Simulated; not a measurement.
# TlSe2Rh2, revPBE +U with spin-orbit coupling: a self-consistent calculation at fixed positions

Program: an electronic-structure code (development build), plane waves with its own PAW datasets. The cell is a known structure type with other elements put in, then strained and with its atoms displaced. It was generated, and needn't be a real material.

## Input

Lengths are in Å, energies in eV and positions fractional. Keys for the starting density, mixing and convergence are left out.

```yaml
crystal:
  lattice:
    - [0.077181, 3.970357, -0.005376]
    - [3.794456, 0.077181, -0.09469]
    - [2.1019, 2.033198, -6.867437]
  atoms:
    - { symbol: Tl, position: [0.005889, 0.006222, 0.001021] }
    - { symbol: Se, position: [0.359122, 0.371667, 0.296484] }
    - { symbol: Se, position: [0.683663, 0.640412, 0.69257] }
    - { symbol: Rh, position: [0.725154, 0.256483, 0.501144], spin: 1, spin_axis: [0.2816, 0.2724, -0.92006] }
    - { symbol: Rh, position: [0.21085, 0.774946, 0.500123], spin: 1, spin_axis: [0.2816, 0.2724, -0.92006] }
kpoints:
  mp_grid: { grid: [5, 5, 3], shift: [0.5, 0.0, 0.5] }
magnetization:
  noncollinear: true
  spin_orbit: true
scf:
  occupations: { method: fermi_dirac }
hamiltonian:
  pseudopotentials: { kind: paw_fr }
  xc: revpbe
  hubbard:
    projectors: all-electron-ortho-atomic
    sites: [{ species: Rh, l: d, u_eff: 0.85 }]
basis:
  ecutwfc: 420
```

## Result

- Free energy: -35256.3108 eV per cell, -7051.2622 eV per atom (its zero depends on the PAW datasets)
- Energy extrapolated to zero smearing: -35256.2324 eV per cell
- Valence electrons: 79
- k-points at the start of the run: 75
- Spin: spinor wavefunctions, with every site's spin moment under 0.01 μB

Electrons near each atom are the smooth valence density's integral over a sphere (radii in Å: Tl 1.40, Se 1.40, Rh 1.40). The spheres may overlap, only waves up to 11 Å⁻¹ are summed, and the values aren't ionic charges.

| Atom | Electrons |
|---|---|
| Tl 1 | 11.17 |
| Se 2 | 15.45 |
| Se 3 | 15.68 |
| Rh 4 | 16.75 |
| Rh 5 | 16.85 |

Eigenvalues of the Hubbard occupation matrices (spin and orbital together):

- Rh 4 4d: 0.79 0.79 0.81 0.81 0.83 0.83 0.86 0.86 0.90 0.90
- Rh 5 4d: 0.78 0.78 0.82 0.82 0.83 0.83 0.87 0.87 0.91 0.91

Long-wave Fourier components of the smooth valence density, as its integral over the cell times exp(-iG·r), in electrons:

| h k l | d, Å | Re | Im |
|---|---|---|---|
| 0 0 1 | 6.811 | -28.9 | -0.28 |
| 1 0 1 | 3.811 | -8.39 | 0.95 |
| 1 0 0 | 3.808 | -3.17 | 1.62 |
| 0 1 1 | 3.697 | -5.09 | -0.19 |
| 0 1 0 | 3.605 | -6.38 | 0.14 |
| 0 0 2 | 3.406 | 12.9 | -1.58 |
| 1 0 2 | 2.990 | 28.1 | -1.42 |
| 1 0 -1 | 2.986 | 26.7 | -3.91 |
| 0 1 2 | 2.982 | 29.1 | 0.18 |
| 0 1 -1 | 2.841 | 24.4 | -1.49 |
| 1 1 1 | 2.796 | 6.74 | -5.38 |
| 1 -1 0 | 2.688 | 7.32 | -7.65 |
| 1 1 2 | 2.621 | 17.8 | 2.01 |
| 1 1 0 | 2.554 | 18.5 | 2.45 |

This state isn't known to be the ground state.
